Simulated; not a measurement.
# Eu2Ni4, PBE: a self-consistent calculation at fixed positions

Program: an electronic-structure code (development build), plane waves with its own PAW datasets. The cell is disordered. It was generated, and needn't be a real material.

## Input

Lengths are in Å, energies in eV and positions fractional. Keys for the starting density, mixing and convergence are left out.

```yaml
crystal:
  lattice:
    - [4.50664, -0.871044, -0.300686]
    - [0.504592, 5.375895, -0.09056]
    - [0.523427, -0.355034, 4.67941]
  atoms:
    - { symbol: Eu, position: [0.976539, 0.456486, 0.215076] }
    - { symbol: Eu, position: [0.083472, 0.946222, 0.860443] }
    - { symbol: Ni, position: [0.545373, 0.729613, 0.052484] }
    - { symbol: Ni, position: [0.530532, 0.329955, 0.805895] }
    - { symbol: Ni, position: [0.70234, 0.035465, 0.454213] }
    - { symbol: Ni, position: [0.445, 0.64958, 0.529006] }
kpoints:
  mp_grid: { grid: [4, 4, 4], shift: [0.0, 0.5, 0.5] }
magnetization:
  spin_polarized: false
scf:
  occupations: { method: fermi_dirac }
  lower_state_search: "off"
hamiltonian:
  pseudopotentials: { kind: paw }
  xc: pbe
basis:
  ecutwfc: 420
```

## Result

- Free energy: -40878.3247 eV per cell, -6813.0541 eV per atom (its zero depends on the PAW datasets)
- Energy extrapolated to zero smearing: -40877.4780 eV per cell
- Valence electrons: 106
- k-points at the start of the run: 32
- Spin: not polarised

Electrons near each atom are the smooth valence density's integral over a sphere (radii in Å: Eu 1.40, Ni 1.38). The spheres may overlap, only waves up to 11 Å⁻¹ are summed, and the values aren't ionic charges.

| Atom | Electrons |
|---|---|
| Eu 1 | 14.82 |
| Eu 2 | 14.87 |
| Ni 3 | 17.74 |
| Ni 4 | 17.57 |
| Ni 5 | 17.54 |
| Ni 6 | 17.70 |

Long-wave Fourier components of the smooth valence density, as its integral over the cell times exp(-iG·r), in electrons:

| h k l | d, Å | Re | Im |
|---|---|---|---|
| 0 1 0 | 5.360 | -3.92 | 12.3 |
| 0 0 1 | 4.700 | 0.76 | 5.47 |
| 1 0 0 | 4.573 | -26.5 | 12.7 |
| 0 1 -1 | 3.675 | -13.1 | -4.45 |
| 1 -1 0 | 3.648 | 3.40 | 19.4 |
| 0 1 1 | 3.408 | 2.88 | 8.79 |
| 1 0 1 | 3.364 | 16.7 | -19.7 |
| 1 1 0 | 3.331 | 18.4 | -3.06 |
| 1 0 -1 | 3.198 | -1.56 | 6.40 |
| 1 -1 1 | 3.020 | 35.3 | -2.39 |
| 1 -1 -1 | 2.761 | -11.9 | -37.8 |
| 1 1 -1 | 2.731 | 5.82 | -40.8 |
| 1 1 1 | 2.705 | -15.6 | 9.23 |
| 0 2 0 | 2.680 | 2.51 | -0.29 |

This state isn't known to be the ground state.
